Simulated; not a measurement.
# Sn2In2Sr3, HSE06: a self-consistent calculation at fixed positions

Program: an electronic-structure code (development build), plane waves with its own PAW datasets. The cell is a known structure type with other elements put in, then strained and with its atoms displaced. It was generated, and needn't be a real material.

## Input

Lengths are in Å, energies in eV and positions fractional. Keys for the starting density, mixing and convergence are left out.

```yaml
crystal:
  lattice:
    - [0.115968, -0.134777, 5.100726]
    - [4.683097, -0.011888, 0.104732]
    - [2.257212, 10.38555, -2.767811]
  atoms:
    - { symbol: Sn, position: [0.354317, 0.649357, 0.712273] }
    - { symbol: Sn, position: [0.635046, 0.36829, 0.285813] }
    - { symbol: In, position: [0.433522, 0.066359, 0.867791] }
    - { symbol: In, position: [0.562309, 0.946175, 0.120397] }
    - { symbol: Sr, position: [0.003795, 0.499927, 0.995282] }
    - { symbol: Sr, position: [0.190332, 0.821983, 0.360423] }
    - { symbol: Sr, position: [0.803228, 0.178014, 0.636523] }
kpoints:
  mp_grid: { grid: [2, 3, 1], shift: [0, 0, 0] }
magnetization:
  spin_polarized: false
scf:
  occupations: { method: fermi_dirac }
hamiltonian:
  pseudopotentials: { kind: paw }
  xc: hse06
basis:
  ecutwfc: 420
```

## Result

The hybrid ran on the mesh above. Its free energy and density were then corrected to a 4×4×2 mesh, by adding the change that a PBE run showed between the two meshes.

- Free energy: -33904.6671 eV per cell, -4843.5239 eV per atom (its zero depends on the PAW datasets)
- Valence electrons: 84
- k-points at the start of the run: 4
- Spin: not polarised

Electrons near each atom are the smooth valence density's integral over a sphere (radii in Å: Sn 1.40, In 1.40, Sr 1.40). The spheres may overlap, only waves up to 11 Å⁻¹ are summed, and the values aren't ionic charges.

| Atom | Electrons |
|---|---|
| Sn 1 | 12.29 |
| Sn 2 | 12.27 |
| In 3 | 11.59 |
| In 4 | 11.56 |
| Sr 5 | 7.95 |
| Sr 6 | 7.96 |
| Sr 7 | 7.97 |

Long-wave Fourier components of the smooth valence density, as its integral over the cell times exp(-iG·r), in electrons:

| h k l | d, Å | Re | Im |
|---|---|---|---|
| 0 0 1 | 10.313 | 8.53 | 0.76 |
| 0 0 2 | 5.157 | -16.1 | 0.11 |
| 1 0 -1 | 5.005 | -18.9 | -0.22 |
| 1 0 0 | 4.884 | -21.3 | -0.79 |
| 0 1 0 | 4.567 | 4.05 | 0.03 |
| 0 1 1 | 4.560 | 3.94 | 0.46 |
| 1 0 -2 | 4.198 | 5.63 | 0.30 |
| 1 0 1 | 3.993 | 5.92 | 0.07 |
| 0 1 -1 | 3.874 | 7.79 | -1.38 |
| 0 1 2 | 3.863 | 7.59 | -1.13 |
| 1 1 0 | 3.525 | 6.84 | 0.39 |
| 0 0 3 | 3.438 | 14.1 | -0.40 |
| 1 1 -1 | 3.376 | -27.3 | 1.09 |
| 1 -1 -1 | 3.371 | 6.46 | 1.62 |

This state isn't known to be the ground state.
